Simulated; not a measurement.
# La6Sb2O6, a composed functional: a self-consistent calculation at fixed positions

Program: an electronic-structure code (development build), plane waves with its own PAW datasets. The cell is strained, with displaced atoms. It was generated, and needn't be a real material.

## Input

Lengths are in Å, energies in eV and positions fractional. Keys for the starting density, mixing and convergence are left out.

```yaml
crystal:
  lattice:
    - [0.001667, 4.135588, 0.079539]
    - [6.923783, -2.06498, 0.018936]
    - [-1.119507, 1.857297, -10.802332]
  atoms:
    - { symbol: La, position: [0.616447, 0.790364, 0.557902] }
    - { symbol: La, position: [0.395714, 0.210011, 0.437539] }
    - { symbol: La, position: [0.611224, 0.358759, 0.102187] }
    - { symbol: La, position: [0.350747, 0.654631, 0.899602] }
    - { symbol: La, position: [0.162505, 0.095591, 0.792411] }
    - { symbol: La, position: [0.855272, 0.897137, 0.20752] }
    - { symbol: Sb, position: [0.114849, 0.563518, 0.323541] }
    - { symbol: Sb, position: [0.861572, 0.443108, 0.683168] }
    - { symbol: O, position: [0.189212, 0.964638, 0.582023] }
    - { symbol: O, position: [0.833441, 0.031035, 0.413632] }
    - { symbol: O, position: [0.431718, 0.087199, 0.204877] }
    - { symbol: O, position: [0.559258, 0.917654, 0.802056] }
    - { symbol: O, position: [0.165159, 0.313168, 0.994374] }
    - { symbol: O, position: [0.841839, 0.69867, 0.017933] }
kpoints:
  mp_grid: { grid: [5, 3, 2], shift: [0.0, 0.0, 0.5] }
magnetization:
  spin_polarized: false
scf:
  occupations: { method: fermi_dirac, width: 0.0383 }
  lower_state_search: "off"
hamiltonian:
  pseudopotentials: { kind: paw }
  xc: { exchange: { b88: 0.87, pbe: 0.13 }, correlation: pbe }
basis:
  ecutwfc: 420
```

## Result

- Free energy: -54068.1721 eV per cell, -3862.0123 eV per atom (its zero depends on the PAW datasets)
- Energy extrapolated to zero smearing: -54068.1721 eV per cell
- Valence electrons: 132
- k-points at the start of the run: 15
- Spin: not polarised

Electrons near each atom are the smooth valence density's integral over a sphere (radii in Å: La 1.40, Sb 1.40, O 0.95). The spheres may overlap, only waves up to 11 Å⁻¹ are summed, and the values aren't ionic charges.

| Atom | Electrons |
|---|---|
| La 1 | 8.21 |
| La 2 | 8.21 |
| La 3 | 8.31 |
| La 4 | 8.31 |
| La 5 | 8.24 |
| La 6 | 8.29 |
| Sb 7 | 13.24 |
| Sb 8 | 13.22 |
| O 9 | 5.69 |
| O 10 | 5.70 |
| O 11 | 5.67 |
| O 12 | 5.69 |
| O 13 | 5.65 |
| O 14 | 5.66 |

Long-wave Fourier components of the smooth valence density, as its integral over the cell times exp(-iG·r), in electrons:

| h k l | d, Å | Re | Im |
|---|---|---|---|
| 0 0 1 | 10.826 | -4.45 | -0.80 |
| 0 1 0 | 6.882 | 0.05 | 1.43 |
| 0 1 -1 | 6.124 | -7.07 | -0.10 |
| 0 1 1 | 5.536 | -9.93 | 0.09 |
| 0 0 2 | 5.413 | -6.40 | 0.62 |
| 0 1 -2 | 4.505 | 2.23 | -0.27 |
| 0 1 2 | 4.042 | -4.96 | 1.47 |
| 1 0 0 | 3.939 | 5.48 | -0.56 |
| 1 -1 0 | 3.901 | -3.28 | -3.64 |
| 1 -1 1 | 3.894 | 5.08 | -0.99 |
| 1 0 1 | 3.844 | -5.27 | -2.43 |
| 0 0 3 | 3.609 | 6.27 | -2.01 |
| 1 0 -1 | 3.574 | -2.67 | 0.11 |
| 1 -1 -1 | 3.481 | 9.05 | 2.33 |

This state isn't known to be the ground state.
